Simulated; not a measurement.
# Na3NCl4, a composed functional: a self-consistent calculation at fixed positions

Program: an electronic-structure code (development build), plane waves with its own PAW datasets. The cell is a crystal's, with a point defect. It was generated, and needn't be a real material.

## Input

Lengths are in Å, energies in eV and positions fractional. Keys for the starting density, mixing and convergence are left out.

```yaml
crystal:
  lattice:
    - [-2.719686, 5.48509, 2.705937]
    - [2.851528, -2.835545, 5.729715]
    - [2.848392, 2.812001, -0.010205]
  atoms:
    - { symbol: Na, position: [0.983996, 0.99597, 0.081685] }
    - { symbol: "N", position: [0.974114, 0.512817, 0.541862] }
    - { symbol: Na, position: [0.508166, 0.730924, 0.743518] }
    - { symbol: Na, position: [0.495411, 0.269584, 0.300411] }
    - { symbol: Cl, position: [0.263598, 0.364211, 0.865219] }
    - { symbol: Cl, position: [0.266366, 0.871118, 0.383309] }
    - { symbol: Cl, position: [0.766591, 0.135336, 0.603499] }
    - { symbol: Cl, position: [0.757923, 0.617613, 0.098894] }
kpoints:
  mp_grid: { grid: [3, 3, 5], shift: [0.0, 0.0, 0.0] }
magnetization:
  spin_polarized: false
scf:
  occupations: { method: fermi_dirac }
  lower_state_search: "off"
hamiltonian:
  pseudopotentials: { kind: paw }
  xc: { exchange: r2scan, correlation: pbesol }
total_charge: -1
basis:
  ecutwfc: 500
```

## Result

- Free energy: -9205.9792 eV per cell, -1150.7474 eV per atom (its zero depends on the PAW datasets)
- Energy extrapolated to zero smearing: -9205.8712 eV per cell
- Valence electrons: 61
- k-points at the start of the run: 23
- Spin: not polarised

Electrons near each atom are the smooth valence density's integral over a sphere (radii in Å: Na 1.40, N 1.02, Cl 1.28). The spheres may overlap, only waves up to 11 Å⁻¹ are summed, and the values aren't ionic charges.

| Atom | Electrons |
|---|---|
| Na 1 | 8.30 |
| N 2 | 4.19 |
| Na 3 | 8.27 |
| Na 4 | 8.33 |
| Cl 5 | 6.30 |
| Cl 6 | 6.29 |
| Cl 7 | 6.30 |
| Cl 8 | 6.24 |

Long-wave Fourier components of the smooth valence density, as its integral over the cell times exp(-iG·r), in electrons:

| h k l | d, Å | Re | Im |
|---|---|---|---|
| 0 1 0 | 6.892 | 1.27 | -0.14 |
| 1 0 0 | 6.316 | -3.82 | 1.66 |
| 1 -1 0 | 5.124 | 5.83 | -0.79 |
| 1 1 0 | 4.298 | 4.86 | -0.19 |
| 0 0 1 | 3.830 | -0.46 | -1.66 |
| 1 0 1 | 3.800 | 4.83 | -2.21 |
| 0 2 0 | 3.446 | -3.96 | -0.13 |
| 0 1 1 | 3.427 | -4.27 | -2.79 |
| 1 -1 1 | 3.403 | -2.05 | -0.97 |
| 1 -2 0 | 3.275 | 7.51 | 3.35 |
| 0 1 -1 | 3.274 | 7.03 | 7.02 |
| 1 1 1 | 3.257 | 7.11 | -5.43 |
| 2 0 0 | 3.158 | 8.30 | 4.76 |
| 2 -1 0 | 3.082 | 0.74 | -0.07 |

This state isn't known to be the ground state.
